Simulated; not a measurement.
# Ag8Zn8, PBE: a self-consistent calculation at fixed positions

Program: an electronic-structure code (development build), plane waves with its own PAW datasets. The cell is strained, with displaced atoms. It was generated, and needn't be a real material.

## Input

Lengths are in Å, energies in eV and positions fractional. Keys for the starting density, mixing and convergence are left out.

```yaml
crystal:
  lattice:
    - [6.38472, -0.164145, 0.044798]
    - [-0.164145, 6.245639, -0.076445]
    - [0.044798, -0.076445, 6.215429]
  atoms:
    - { symbol: Ag, position: [0.995681, 0.991436, 0.992138] }
    - { symbol: Ag, position: [0.008399, 0.008066, 0.497001] }
    - { symbol: Ag, position: [0.994341, 0.508403, 0.007669] }
    - { symbol: Ag, position: [0.009509, 0.50439, 0.497655] }
    - { symbol: Ag, position: [0.495957, 0.002388, 0.000734] }
    - { symbol: Ag, position: [0.503466, 0.008904, 0.499004] }
    - { symbol: Ag, position: [0.513716, 0.512906, 0.997002] }
    - { symbol: Ag, position: [0.509468, 0.508166, 0.516274] }
    - { symbol: Zn, position: [0.242044, 0.243656, 0.239947] }
    - { symbol: Zn, position: [0.244385, 0.265483, 0.761887] }
    - { symbol: Zn, position: [0.249027, 0.756998, 0.233712] }
    - { symbol: Zn, position: [0.24091, 0.764843, 0.753169] }
    - { symbol: Zn, position: [0.754386, 0.255377, 0.251985] }
    - { symbol: Zn, position: [0.750548, 0.255169, 0.749135] }
    - { symbol: Zn, position: [0.752219, 0.751121, 0.253067] }
    - { symbol: Zn, position: [0.753375, 0.748462, 0.758798] }
kpoints:
  mp_grid: { grid: [3, 3, 3], shift: [0.5, 0.5, 0.0] }
magnetization:
  spin_polarized: false
scf:
  occupations: { method: fermi_dirac }
  lower_state_search: "off"
hamiltonian:
  pseudopotentials: { kind: paw }
  xc: pbe
basis:
  ecutwfc: 420
```

## Result

- Free energy: -87276.9642 eV per cell, -5454.8103 eV per atom (its zero depends on the PAW datasets)
- Energy extrapolated to zero smearing: -87276.8887 eV per cell
- Valence electrons: 248
- k-points at the start of the run: 14
- Spin: not polarised

Electrons near each atom are the smooth valence density's integral over a sphere (radii in Å: Ag 1.40, Zn 1.40). The spheres may overlap, only waves up to 11 Å⁻¹ are summed, and the values aren't ionic charges.

| Atom | Electrons |
|---|---|
| Ag 1 | 18.23 |
| Ag 2 | 18.16 |
| Ag 3 | 18.22 |
| Ag 4 | 18.15 |
| Ag 5 | 18.17 |
| Ag 6 | 18.12 |
| Ag 7 | 18.19 |
| Ag 8 | 18.14 |
| Zn 9 | 11.30 |
| Zn 10 | 11.31 |
| Zn 11 | 11.34 |
| Zn 12 | 11.35 |
| Zn 13 | 11.32 |
| Zn 14 | 11.34 |
| Zn 15 | 11.35 |
| Zn 16 | 11.41 |

Long-wave Fourier components of the smooth valence density, as its integral over the cell times exp(-iG·r), in electrons:

| h k l | d, Å | Re | Im |
|---|---|---|---|
| 1 0 0 | 6.378 | 2.36 | 1.62 |
| 0 1 0 | 6.238 | 0.15 | 2.50 |
| 0 0 1 | 6.214 | 3.05 | 1.36 |
| 1 -1 0 | 4.579 | 0.12 | -4.04 |
| 1 0 1 | 4.480 | -0.07 | -2.03 |
| 0 1 -1 | 4.456 | 0.17 | 5.14 |
| 1 0 -1 | 4.421 | 0.13 | 2.01 |
| 0 1 1 | 4.350 | -0.17 | 1.87 |
| 1 1 0 | 4.349 | -0.31 | -3.63 |
| 1 -1 1 | 3.735 | 0.98 | 1.07 |
| 1 -1 -1 | 3.639 | 0.56 | -5.26 |
| 1 1 -1 | 3.576 | 0.66 | -3.70 |
| 1 1 1 | 3.550 | -2.14 | 2.74 |
| 2 0 0 | 3.189 | 35.3 | -6.50 |

This state isn't known to be the ground state.
